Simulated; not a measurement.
# Sn4Ni3, PBE: a self-consistent calculation at fixed positions

Program: an electronic-structure code (development build), plane waves with its own PAW datasets. The cell is strained, with displaced atoms. It was generated, and needn't be a real material.

## Input

Lengths are in Å, energies in eV and positions fractional. Keys for the starting density, mixing and convergence are left out.

```yaml
crystal:
  lattice:
    - [-0.020246, 4.12534, 0.001221]
    - [6.060073, -2.093124, 0.092695]
    - [1.26114, -0.008252, -5.138564]
  atoms:
    - { symbol: Sn, position: [0.190563, 0.354621, 0.207244] }
    - { symbol: Sn, position: [0.802867, 0.621057, 0.848881] }
    - { symbol: Ni, position: [0.01701, 0.968534, 0.99477] }
    - { symbol: Sn, position: [0.463045, 0.847915, 0.305936] }
    - { symbol: Sn, position: [0.576536, 0.155494, 0.681025] }
    - { symbol: Ni, position: [0.184353, 0.449241, 0.649632] }
    - { symbol: Ni, position: [0.759314, 0.5635, 0.340847] }
kpoints:
  mp_grid: { grid: [5, 3, 4], shift: [0.5, 0.0, 0.5] }
magnetization:
  spin_polarized: false
scf:
  occupations: { method: fermi_dirac }
  lower_state_search: "off"
hamiltonian:
  pseudopotentials: { kind: paw }
  xc: pbe
basis:
  ecutwfc: 420
```

## Result

- Free energy: -41616.8009 eV per cell, -5945.2573 eV per atom (its zero depends on the PAW datasets)
- Energy extrapolated to zero smearing: -41616.7509 eV per cell
- Valence electrons: 110
- k-points at the start of the run: 30
- Spin: not polarised

Electrons near each atom are the smooth valence density's integral over a sphere (radii in Å: Sn 1.40, Ni 1.38). The spheres may overlap, only waves up to 11 Å⁻¹ are summed, and the values aren't ionic charges.

| Atom | Electrons |
|---|---|
| Sn 1 | 12.37 |
| Sn 2 | 12.44 |
| Ni 3 | 17.72 |
| Sn 4 | 12.35 |
| Sn 5 | 12.31 |
| Ni 6 | 17.84 |
| Ni 7 | 17.94 |

Long-wave Fourier components of the smooth valence density, as its integral over the cell times exp(-iG·r), in electrons:

| h k l | d, Å | Re | Im |
|---|---|---|---|
| 0 1 0 | 5.898 | -17.1 | 3.18 |
| 0 0 1 | 5.157 | -1.18 | -2.07 |
| 0 1 1 | 4.400 | 32.2 | 5.70 |
| 1 -1 0 | 3.905 | 11.2 | -2.45 |
| 1 0 0 | 3.882 | 10.5 | 2.05 |
| 0 1 -1 | 3.513 | 10.2 | 4.60 |
| 1 -1 -1 | 3.232 | 20.2 | -1.40 |
| 1 0 1 | 3.216 | 21.3 | 4.71 |
| 1 -1 1 | 3.007 | 19.1 | -14.4 |
| 1 0 -1 | 2.999 | 15.1 | -4.32 |
| 0 2 0 | 2.949 | 25.5 | 3.48 |
| 1 -2 0 | 2.860 | -15.2 | -7.63 |
| 0 2 1 | 2.849 | 15.1 | 6.80 |
| 1 1 0 | 2.833 | -19.5 | -1.73 |

This state isn't known to be the ground state.
